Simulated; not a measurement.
# Co2C4N4S4P, r2SCAN: a self-consistent calculation at fixed positions

Program: an electronic-structure code (development build), plane waves with its own PAW datasets. The cell is a crystal's, with a point defect. It was generated, and needn't be a real material.

## Input

Lengths are in Å, energies in eV and positions fractional. Keys for the starting density, mixing and convergence are left out.

```yaml
crystal:
  lattice:
    - [0.032088, 7.701517, 0.048968]
    - [5.648199, -1.902561, 0.04721]
    - [1.732699, -0.031726, -5.985052]
  atoms:
    - { symbol: Co, position: [0.003102, 0.000795, 0.999281] }
    - { symbol: Co, position: [0.49495, 0.00506, 0.99669] }
    - { symbol: C, position: [0.379716, 0.528216, 0.79018] }
    - { symbol: C, position: [0.876816, 0.521137, 0.780348] }
    - { symbol: C, position: [0.112731, 0.469797, 0.220087] }
    - { symbol: C, position: [0.613463, 0.46519, 0.231496] }
    - { symbol: "N", position: [0.429275, 0.712155, 0.836094] }
    - { symbol: "N", position: [0.926543, 0.723609, 0.823291] }
    - { symbol: "N", position: [0.067462, 0.270847, 0.184997] }
    - { symbol: "N", position: [0.571899, 0.270389, 0.171565] }
    - { symbol: S, position: [0.298777, 0.239916, 0.73072] }
    - { symbol: S, position: [0.804755, 0.235109, 0.73978] }
    - { symbol: S, position: [0.190304, 0.763842, 0.272795] }
    - { symbol: S, position: [0.693548, 0.76094, 0.271703] }
    - { symbol: P, position: [0.223945, 0.8301, 0.659797] }
kpoints:
  mp_grid: { grid: [3, 4, 3], shift: [0.5, 0.5, 0.0] }
magnetization:
  spin_polarized: false
scf:
  occupations: { method: gaussian, width: 0.0827 }
  lower_state_search: "off"
hamiltonian:
  pseudopotentials: { kind: paw }
  xc: r2scan
basis:
  ecutwfc: 500
```

## Result

- Free energy: -17179.5872 eV per cell, -1145.3058 eV per atom (its zero depends on the PAW datasets)
- Energy extrapolated to zero smearing: -17179.5557 eV per cell
- Valence electrons: 99
- k-points at the start of the run: 18
- Spin: not polarised

Electrons near each atom are the smooth valence density's integral over a sphere (radii in Å: Co 1.39, C 1.06, N 1.02, S 1.32, P 1.39). The spheres may overlap, only waves up to 11 Å⁻¹ are summed, and the values aren't ionic charges.

| Atom | Electrons |
|---|---|
| Co 1 | 16.16 |
| Co 2 | 16.19 |
| C 3 | 4.77 |
| C 4 | 4.48 |
| C 5 | 4.53 |
| C 6 | 4.36 |
| N 7 | 5.42 |
| N 8 | 5.16 |
| N 9 | 5.20 |
| N 10 | 5.11 |
| S 11 | 5.49 |
| S 12 | 5.48 |
| S 13 | 5.40 |
| S 14 | 5.38 |
| P 15 | 4.18 |

Long-wave Fourier components of the smooth valence density, as its integral over the cell times exp(-iG·r), in electrons:

| h k l | d, Å | Re | Im |
|---|---|---|---|
| 1 0 0 | 7.287 | 0.92 | -4.57 |
| 0 0 1 | 6.003 | 37.5 | 3.27 |
| 0 1 0 | 5.449 | 17.8 | 1.96 |
| 1 -1 0 | 5.255 | -2.31 | -3.10 |
| 1 0 1 | 4.820 | 1.93 | 1.32 |
| 0 1 1 | 4.712 | 22.5 | -0.89 |
| 1 0 -1 | 4.466 | -3.20 | 0.65 |
| 1 -1 -1 | 4.423 | -0.37 | 2.10 |
| 1 1 0 | 3.812 | 2.56 | -1.17 |
| 2 0 0 | 3.644 | 25.3 | -0.64 |
| 2 -1 0 | 3.618 | 27.1 | 1.90 |
| 1 1 1 | 3.613 | -0.12 | 1.91 |
| 1 -1 1 | 3.608 | 1.78 | -1.31 |
| 0 1 -1 | 3.585 | 27.0 | -2.33 |

This state isn't known to be the ground state.
